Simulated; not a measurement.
# Re2Ga2Si2, a composed functional: a self-consistent calculation at fixed positions

Program: an electronic-structure code (development build), plane waves with its own PAW datasets. The cell is strained, with displaced atoms. It was generated, and needn't be a real material.

## Input

Lengths are in Å, energies in eV and positions fractional. Keys for the starting density, mixing and convergence are left out.

```yaml
crystal:
  lattice:
    - [3.2198, 0.074135, -0.03821]
    - [0.074135, 3.283582, -0.02887]
    - [-0.096345, -0.072795, 8.320251]
  atoms:
    - { symbol: Re, position: [0.784845, 0.749172, 0.76932] }
    - { symbol: Re, position: [0.265721, 0.225421, 0.265858] }
    - { symbol: Ga, position: [0.246728, 0.16567, 0.889665] }
    - { symbol: Ga, position: [0.863731, 0.71645, 0.110334] }
    - { symbol: Si, position: [0.78481, 0.693948, 0.433315] }
    - { symbol: Si, position: [0.284594, 0.267273, 0.613807] }
kpoints:
  mp_grid: { grid: [6, 6, 2], shift: [0.0, 0.0, 0.0] }
magnetization:
  spin_polarized: false
scf:
  occupations: { method: gaussian, width: 0.2179 }
  lower_state_search: "off"
hamiltonian:
  pseudopotentials: { kind: paw }
  xc: { exchange: { rpbe: 0.69, slater: 0.31 }, correlation: pbe }
basis:
  ecutwfc: 420
```

## Result

- Free energy: -30293.2078 eV per cell, -5048.8680 eV per atom (its zero depends on the PAW datasets)
- Energy extrapolated to zero smearing: -30293.1985 eV per cell
- Valence electrons: 64
- k-points at the start of the run: 40
- Spin: not polarised

Electrons near each atom are the smooth valence density's integral over a sphere (radii in Å: Re 1.40, Ga 1.40, Si 1.40). The spheres may overlap, only waves up to 11 Å⁻¹ are summed, and the values aren't ionic charges.

| Atom | Electrons |
|---|---|
| Re 1 | 13.96 |
| Re 2 | 13.70 |
| Ga 3 | 12.84 |
| Ga 4 | 12.44 |
| Si 5 | 3.49 |
| Si 6 | 3.67 |

Long-wave Fourier components of the smooth valence density, as its integral over the cell times exp(-iG·r), in electrons:

| h k l | d, Å | Re | Im |
|---|---|---|---|
| 0 0 1 | 8.318 | 13.5 | 0.78 |
| 0 0 2 | 4.159 | -15.5 | 4.23 |
| 0 1 0 | 3.281 | 3.57 | 1.15 |
| 1 0 0 | 3.217 | 7.50 | -2.45 |
| 0 1 -1 | 3.069 | 7.21 | -0.43 |
| 0 1 1 | 3.035 | -2.27 | 5.52 |
| 1 0 -1 | 3.023 | 10.0 | 1.31 |
| 1 0 1 | 2.977 | 0.14 | -1.43 |
| 0 0 3 | 2.772 | -8.67 | 0.03 |
| 0 1 -2 | 2.597 | -14.4 | -5.57 |
| 1 0 -2 | 2.573 | -12.8 | 4.85 |
| 0 1 2 | 2.555 | 13.0 | 6.35 |
| 1 0 2 | 2.517 | 13.2 | -4.60 |
| 1 1 0 | 2.351 | -26.0 | 0.71 |

This state isn't known to be the ground state.
